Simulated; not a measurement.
# Zn2Si2Eu2, r2SCAN: a self-consistent calculation at fixed positions

Program: an electronic-structure code (development build), plane waves with its own PAW datasets. The cell matches entry 1527808 of the Crystallography Open Database, at 0.978 times its volume per atom.

## Input

Lengths are in Å, energies in eV and positions fractional. Keys for the starting density, mixing and convergence are left out.

```yaml
crystal:
  lattice:
    - [4.26944857, 0.0, 0.0]
    - [-2.13472429, 3.69744964, 0.0]
    - [0.0, 0.0, 8.55080634]
  atoms:
    - { symbol: Zn, position: [0.3333, 0.6667, 0.25] }
    - { symbol: Zn, position: [0.6666, 0.3333, 0.75] }
    - { symbol: Si, position: [0.3333, 0.6667, 0.75] }
    - { symbol: Si, position: [0.6666, 0.3333, 0.25] }
    - { symbol: Eu, position: [0.0, 0.0, 0.0] }
    - { symbol: Eu, position: [0.0, 0.0, 0.5] }
kpoints:
  mp_grid: { grid: [5, 5, 2], shift: [0.0, 0.0, 0.5] }
magnetization:
  spin_polarized: false
scf:
  occupations: { method: methfessel_paxton, width: 0.1695 }
hamiltonian:
  pseudopotentials: { kind: paw }
  xc: r2scan
basis:
  ecutwfc: 500
```

## Result

- Free energy: -25478.4985 eV per cell, -4246.4164 eV per atom (its zero depends on the PAW datasets)
- Energy extrapolated to zero smearing: -25478.4875 eV per cell
- Valence electrons: 66
- k-points at the start of the run: 25 (the crystal's symmetry wasn't imposed)
- Spin: not polarised

Electrons near each atom are the smooth valence density's integral over a sphere (radii in Å: Zn 1.40, Si 1.40, Eu 1.40). The spheres may overlap, only waves up to 11 Å⁻¹ are summed, and the values aren't ionic charges.

| Atom | Electrons |
|---|---|
| Zn 1 | 11.47 |
| Zn 2 | 11.47 |
| Si 3 | 3.32 |
| Si 4 | 3.32 |
| Eu 5 | 14.63 |
| Eu 6 | 14.63 |

Long-wave Fourier components of the smooth valence density, as its integral over the cell times exp(-iG·r), in electrons:

| h k l | d, Å | Re | Im |
|---|---|---|---|
| 0 0 2 | 4.275 | 0.45 | 0.00 |
| 1 -1 0 | 3.697 | 11.3 | 0.00 |
| 1 0 0 | 3.697 | 11.3 | 0.00 |
| 0 1 0 | 3.697 | 11.3 | 0.00 |
| 1 -1 1 | 3.394 | 13.0 | 0.00 |
| 1 -1 -1 | 3.394 | -13.0 | 0.00 |
| 1 0 1 | 3.394 | -13.0 | 0.00 |
| 1 0 -1 | 3.394 | 13.0 | 0.00 |
| 0 1 1 | 3.394 | 13.0 | 0.00 |
| 0 1 -1 | 3.394 | -13.0 | 0.00 |
| 1 -1 2 | 2.797 | 26.9 | 0.00 |
| 1 -1 -2 | 2.797 | 26.9 | 0.00 |
| 1 0 2 | 2.797 | 26.9 | 0.00 |
| 1 0 -2 | 2.797 | 26.9 | 0.00 |

This state isn't known to be the ground state.
